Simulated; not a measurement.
# Al2Sn2Mg, PBE: a self-consistent calculation at fixed positions

Program: an electronic-structure code (development build), plane waves with its own PAW datasets. The cell is a known structure type with other elements put in, then strained and with its atoms displaced. It was generated, and needn't be a real material.

## Input

Lengths are in Å, energies in eV and positions fractional. Keys for the starting density, mixing and convergence are left out.

```yaml
crystal:
  lattice:
    - [3.958652, -0.004295, -0.005867]
    - [-1.983045, 3.452454, -0.004519]
    - [-0.010106, -0.014823, 6.835275]
  atoms:
    - { symbol: Al, position: [0.238555, 0.62167, 0.391815] }
    - { symbol: Al, position: [0.637862, 0.332054, 0.637046] }
    - { symbol: Sn, position: [0.372613, 0.710103, 0.759335] }
    - { symbol: Sn, position: [0.635303, 0.356395, 0.275421] }
    - { symbol: Mg, position: [0.007557, 0.0386, 0.991725] }
kpoints:
  mp_grid: { grid: [5, 5, 3], shift: [0.5, 0.5, 0.0] }
magnetization:
  spin_polarized: false
scf:
  occupations: { method: fermi_dirac }
  lower_state_search: "off"
hamiltonian:
  pseudopotentials: { kind: paw }
  xc: pbe
basis:
  ecutwfc: 420
```

## Result

- Free energy: -15043.1825 eV per cell, -3008.6365 eV per atom (its zero depends on the PAW datasets)
- Energy extrapolated to zero smearing: -15043.1656 eV per cell
- Valence electrons: 44
- k-points at the start of the run: 38
- Spin: not polarised

Electrons near each atom are the smooth valence density's integral over a sphere (radii in Å: Al 1.40, Sn 1.40, Mg 1.40). The spheres may overlap, only waves up to 11 Å⁻¹ are summed, and the values aren't ionic charges.

| Atom | Electrons |
|---|---|
| Al 1 | 2.73 |
| Al 2 | 2.71 |
| Sn 3 | 12.90 |
| Sn 4 | 12.88 |
| Mg 5 | 8.98 |

Long-wave Fourier components of the smooth valence density, as its integral over the cell times exp(-iG·r), in electrons:

| h k l | d, Å | Re | Im |
|---|---|---|---|
| 0 0 1 | 6.835 | 4.70 | 0.89 |
| 0 1 0 | 3.450 | -1.76 | -0.25 |
| 1 -1 0 | 3.437 | -0.04 | 0.03 |
| 1 0 0 | 3.430 | -5.43 | -0.24 |
| 0 0 2 | 3.418 | -10.3 | 4.74 |
| 0 1 -1 | 3.086 | 22.1 | -3.67 |
| 0 1 1 | 3.075 | -5.75 | 3.31 |
| 1 0 -1 | 3.072 | -3.68 | -1.24 |
| 1 -1 -1 | 3.071 | 22.1 | 5.55 |
| 1 -1 1 | 3.070 | -7.23 | 0.79 |
| 1 0 1 | 3.060 | 19.3 | -1.88 |
| 0 1 -2 | 2.433 | 10.7 | -2.06 |
| 1 0 -2 | 2.427 | 15.9 | 0.81 |
| 1 -1 -2 | 2.424 | 9.58 | 1.94 |

This state isn't known to be the ground state.
